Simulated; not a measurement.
# TmNi2Al5, PBE: a self-consistent calculation at fixed positions

Program: an electronic-structure code (development build), plane waves with its own PAW datasets. The cell is a known structure type with other elements put in, then strained and with its atoms displaced. It was generated, and needn't be a real material.

## Input

Lengths are in Å, energies in eV and positions fractional. Keys for the starting density, mixing and convergence are left out.

```yaml
crystal:
  lattice:
    - [-0.03272, -0.086142, 3.998429]
    - [3.479953, -4.540225, 2.073788]
    - [3.598347, 4.602972, -2.131269]
  atoms:
    - { symbol: Tm, position: [0.05051, 0.999822, 0.016331] }
    - { symbol: Ni, position: [0.782964, 0.691964, 0.245618] }
    - { symbol: Ni, position: [0.247195, 0.292987, 0.760634] }
    - { symbol: Al, position: [0.310442, 0.865586, 0.520441] }
    - { symbol: Al, position: [0.577206, 0.204735, 0.459888] }
    - { symbol: Al, position: [0.634771, 0.539702, 0.85061] }
    - { symbol: Al, position: [0.326882, 0.483264, 0.154328] }
    - { symbol: Al, position: [0.001388, 0.498222, 0.521536] }
kpoints:
  mp_grid: { grid: [5, 3, 3], shift: [0.0, 0.0, 0.5] }
magnetization:
  spin_polarized: false
scf:
  occupations: { method: fermi_dirac }
  lower_state_search: "off"
hamiltonian:
  pseudopotentials: { kind: paw }
  xc: pbe
basis:
  ecutwfc: 420
```

## Result

- Free energy: -27280.8164 eV per cell, -3410.1021 eV per atom (its zero depends on the PAW datasets)
- Energy extrapolated to zero smearing: -27280.5982 eV per cell
- Valence electrons: 74
- k-points at the start of the run: 23
- Spin: not polarised

Electrons near each atom are the smooth valence density's integral over a sphere (radii in Å: Tm 1.40, Ni 1.38, Al 1.40). The spheres may overlap, only waves up to 11 Å⁻¹ are summed, and the values aren't ionic charges.

| Atom | Electrons |
|---|---|
| Tm 1 | 20.84 |
| Ni 2 | 18.17 |
| Ni 3 | 18.22 |
| Al 4 | 2.20 |
| Al 5 | 2.33 |
| Al 6 | 2.53 |
| Al 7 | 2.58 |
| Al 8 | 2.97 |

Long-wave Fourier components of the smooth valence density, as its integral over the cell times exp(-iG·r), in electrons:

| h k l | d, Å | Re | Im |
|---|---|---|---|
| 0 0 1 | 5.623 | 18.2 | -2.12 |
| 0 1 0 | 5.527 | 5.92 | -0.63 |
| 0 1 -1 | 4.525 | -12.3 | 0.49 |
| 1 1 -1 | 3.716 | 20.8 | -3.90 |
| 1 0 0 | 3.597 | 18.4 | -6.35 |
| 0 1 1 | 3.538 | 43.0 | -0.76 |
| 1 0 -1 | 3.503 | -11.5 | -1.21 |
| 1 1 0 | 3.456 | -12.0 | -3.80 |
| 1 1 -2 | 2.836 | 40.8 | -2.11 |
| 0 0 2 | 2.812 | -10.6 | -2.11 |
| 0 1 -2 | 2.793 | 20.7 | 3.45 |
| 1 2 -1 | 2.786 | 37.4 | -2.70 |
| 0 2 0 | 2.764 | -5.22 | -1.84 |
| 0 2 -1 | 2.757 | 29.6 | 2.86 |

This state isn't known to be the ground state.
